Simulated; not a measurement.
# Be4Zn2Sn2S8, r2SCAN: a self-consistent calculation at fixed positions

Program: an electronic-structure code (development build), plane waves with its own PAW datasets. The cell is a known structure type with other elements put in, then strained and with its atoms displaced. It was generated, and needn't be a real material.

## Input

Lengths are in Å, energies in eV and positions fractional. Keys for the starting density, mixing and convergence are left out.

```yaml
crystal:
  lattice:
    - [6.246448, -0.000161, -0.000104]
    - [-0.00017, 6.569521, -0.000109]
    - [-0.006914, -0.000129, 7.778203]
  atoms:
    - { symbol: Be, position: [0.340397, 0.167438, 0.372558] }
    - { symbol: Be, position: [0.890482, 0.849462, 0.864575] }
    - { symbol: Be, position: [0.42402, 0.647236, 0.137469] }
    - { symbol: Be, position: [0.875084, 0.311278, 0.606915] }
    - { symbol: Zn, position: [0.348791, 0.667763, 0.595174] }
    - { symbol: Zn, position: [0.871854, 0.367782, 0.11947] }
    - { symbol: Sn, position: [0.862528, 0.824608, 0.350427] }
    - { symbol: Sn, position: [0.395171, 0.200366, 0.866707] }
    - { symbol: S, position: [0.476294, 0.775787, 0.338568] }
    - { symbol: S, position: [0.020152, 0.211463, 0.845608] }
    - { symbol: S, position: [0.482228, 0.301815, 0.557997] }
    - { symbol: S, position: [0.974189, 0.677115, 0.090755] }
    - { symbol: S, position: [0.522725, 0.857608, 0.848874] }
    - { symbol: S, position: [0.986216, 0.185038, 0.344956] }
    - { symbol: S, position: [0.07914, 0.6202, 0.589957] }
    - { symbol: S, position: [0.545807, 0.296986, 0.112] }
kpoints:
  mp_grid: { grid: [3, 3, 3], shift: [0.5, 0.5, 0.5] }
magnetization:
  spin_polarized: false
scf:
  occupations: { method: fermi_dirac, width: 0.0569 }
  lower_state_search: "off"
hamiltonian:
  pseudopotentials: { kind: paw }
  xc: r2scan
basis:
  ecutwfc: 500
```

## Result

- Free energy: -26348.7091 eV per cell, -1646.7943 eV per atom (its zero depends on the PAW datasets)
- Energy extrapolated to zero smearing: -26348.6923 eV per cell
- Valence electrons: 108
- k-points at the start of the run: 14
- Spin: not polarised

Electrons near each atom are the smooth valence density's integral over a sphere (radii in Å: Be 1.31, Zn 1.40, Sn 1.40, S 1.32). The spheres may overlap, only waves up to 11 Å⁻¹ are summed, and the values aren't ionic charges.

| Atom | Electrons |
|---|---|
| Be 1 | 1.90 |
| Be 2 | 1.46 |
| Be 3 | 1.90 |
| Be 4 | 1.55 |
| Zn 5 | 12.25 |
| Zn 6 | 11.85 |
| Sn 7 | 12.44 |
| Sn 8 | 12.65 |
| S 9 | 5.66 |
| S 10 | 5.46 |
| S 11 | 5.50 |
| S 12 | 5.59 |
| S 13 | 5.37 |
| S 14 | 5.49 |
| S 15 | 6.11 |
| S 16 | 5.68 |

Long-wave Fourier components of the smooth valence density, as its integral over the cell times exp(-iG·r), in electrons:

| h k l | d, Å | Re | Im |
|---|---|---|---|
| 0 0 1 | 7.778 | -1.07 | -4.03 |
| 0 1 0 | 6.569 | -5.31 | -1.83 |
| 1 0 0 | 6.246 | -0.86 | -0.14 |
| 0 1 -1 | 5.019 | -5.28 | -23.5 |
| 0 1 1 | 5.019 | 6.68 | -20.6 |
| 1 0 -1 | 4.872 | -20.8 | 24.0 |
| 1 0 1 | 4.868 | 22.3 | -9.87 |
| 1 -1 0 | 4.527 | -3.67 | -0.53 |
| 1 1 0 | 4.527 | -3.26 | 4.87 |
| 1 -1 -1 | 3.914 | -4.09 | -10.5 |
| 1 1 -1 | 3.913 | -8.50 | -6.56 |
| 1 -1 1 | 3.912 | -7.69 | -15.5 |
| 1 1 1 | 3.911 | -15.6 | -10.2 |
| 0 0 2 | 3.889 | 1.00 | 1.86 |

This state isn't known to be the ground state.
